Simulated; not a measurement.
# Be2, PBE with spin-orbit coupling: a self-consistent calculation at fixed positions

Program: an electronic-structure code (development build), plane waves with its own PAW datasets. The cell matches entry 9012015 of the Crystallography Open Database, at 1.009 times its volume per atom.

## Input

Lengths are in Å, energies in eV and positions fractional. Keys for the starting density, mixing and convergence are left out.

```yaml
crystal:
  lattice:
    - [2.30236917, 0.0, 0.0]
    - [-1.15118459, 1.99390907, 0.0]
    - [0.0, 0.0, 3.60618926]
  atoms:
    - { symbol: Be, position: [0.33333, 0.66667, 0.25] }
    - { symbol: Be, position: [0.66666, 0.33333, 0.75] }
kpoints:
  mp_grid: { grid: [9, 9, 5], shift: [0.0, 0.0, 0.0] }
magnetization:
  noncollinear: true
  spin_orbit: true
scf:
  occupations: { method: cold, width: 0.1842 }
hamiltonian:
  pseudopotentials: { kind: paw_fr }
  xc: pbe
basis:
  ecutwfc: 420
```

## Result

- Free energy: -185.5260 eV per cell, -92.7630 eV per atom (its zero depends on the PAW datasets)
- Energy extrapolated to zero smearing: -185.5263 eV per cell
- Valence electrons: 4
- k-points at the start of the run: 36
- Spin: spinor wavefunctions, with every site's spin moment under 0.01 μB

Electrons near each atom are the smooth valence density's integral over a sphere (radii in Å: Be 1.31). The spheres may overlap, only waves up to 11 Å⁻¹ are summed, and the values aren't ionic charges.

| Atom | Electrons |
|---|---|
| Be 1 | 2.29 |
| Be 2 | 2.29 |

Long-wave Fourier components of the smooth valence density, as its integral over the cell times exp(-iG·r), in electrons:

| h k l | d, Å | Re | Im |
|---|---|---|---|
| 0 1 0 | 1.994 | -0.09 | 0.00 |
| 1 0 0 | 1.994 | -0.09 | 0.00 |
| 1 -1 0 | 1.994 | -0.09 | 0.00 |
| 0 0 2 | 1.803 | 0.06 | 0.00 |
| 0 1 1 | 1.745 | -0.09 | 0.00 |
| 0 1 -1 | 1.745 | 0.09 | 0.00 |
| 1 0 1 | 1.745 | 0.09 | 0.00 |
| 1 0 -1 | 1.745 | -0.09 | 0.00 |
| 1 -1 1 | 1.745 | -0.09 | 0.00 |
| 1 -1 -1 | 1.745 | 0.09 | 0.00 |
| 0 1 2 | 1.337 | -0.04 | 0.00 |
| 0 1 -2 | 1.337 | -0.04 | 0.00 |
| 1 0 2 | 1.337 | -0.04 | 0.00 |
| 1 0 -2 | 1.337 | -0.04 | 0.00 |

This state isn't known to be the ground state.
